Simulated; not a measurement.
# F6YCs2Na, PBE: a self-consistent calculation at fixed positions

Program: an electronic-structure code (development build), plane waves with its own PAW datasets. The cell is strained, with displaced atoms. It was generated, and needn't be a real material.

## Input

Lengths are in Å, energies in eV and positions fractional. Keys for the starting density, mixing and convergence are left out.

```yaml
crystal:
  lattice:
    - [0.043366, 4.618893, 4.515265]
    - [4.527844, 0.000357, 4.558274]
    - [4.537363, 4.67142, -0.009161]
  atoms:
    - { symbol: F, position: [0.763438, 0.218948, 0.232756] }
    - { symbol: F, position: [0.241257, 0.750946, 0.265677] }
    - { symbol: F, position: [0.267924, 0.771101, 0.678684] }
    - { symbol: F, position: [0.791082, 0.248263, 0.735414] }
    - { symbol: F, position: [0.265559, 0.278392, 0.70573] }
    - { symbol: F, position: [0.765326, 0.744862, 0.249103] }
    - { symbol: "Y", position: [0.025642, 0.045088, 0.964541] }
    - { symbol: Cs, position: [0.295555, 0.239171, 0.242907] }
    - { symbol: Cs, position: [0.752065, 0.749086, 0.782817] }
    - { symbol: Na, position: [0.479613, 0.514451, 0.50938] }
kpoints:
  mp_grid: { grid: [4, 4, 4], shift: [0.0, 0.5, 0.5] }
magnetization:
  spin_polarized: false
scf:
  occupations: { method: fermi_dirac }
  lower_state_search: "off"
hamiltonian:
  pseudopotentials: { kind: paw }
  xc: pbe
basis:
  ecutwfc: 420
```

## Result

- Free energy: -21541.8672 eV per cell, -2154.1867 eV per atom (its zero depends on the PAW datasets)
- Energy extrapolated to zero smearing: -21541.8672 eV per cell
- Valence electrons: 80
- k-points at the start of the run: 32
- Spin: not polarised

Electrons near each atom are the smooth valence density's integral over a sphere (radii in Å: F 0.96, Y 1.40, Cs 1.40, Na 1.40). The spheres may overlap, only waves up to 11 Å⁻¹ are summed, and the values aren't ionic charges.

| Atom | Electrons |
|---|---|
| F 1 | 6.73 |
| F 2 | 6.68 |
| F 3 | 6.70 |
| F 4 | 6.70 |
| F 5 | 6.73 |
| F 6 | 6.67 |
| Y 7 | 8.96 |
| Cs 8 | 6.70 |
| Cs 9 | 6.70 |
| Na 10 | 8.73 |

Long-wave Fourier components of the smooth valence density, as its integral over the cell times exp(-iG·r), in electrons:

| h k l | d, Å | Re | Im |
|---|---|---|---|
| 0 0 1 | 5.297 | -3.79 | 1.16 |
| 1 1 1 | 5.285 | 0.91 | -1.46 |
| 0 1 0 | 5.284 | 1.10 | -1.15 |
| 1 0 0 | 5.218 | 0.32 | -2.24 |
| 1 0 1 | 4.644 | 17.0 | 7.73 |
| 1 1 0 | 4.541 | 16.4 | -1.63 |
| 0 1 1 | 4.511 | 17.8 | -4.20 |
| 0 1 -1 | 3.266 | 6.89 | -2.57 |
| 1 1 2 | 3.255 | 8.99 | -5.28 |
| 2 1 1 | 3.229 | 7.53 | 1.35 |
| 1 -1 0 | 3.217 | 7.83 | 3.33 |
| 1 2 1 | 3.212 | 7.51 | -7.30 |
| 1 0 -1 | 3.188 | 7.90 | 4.51 |
| 1 0 2 | 2.803 | -7.95 | -0.51 |

This state isn't known to be the ground state.
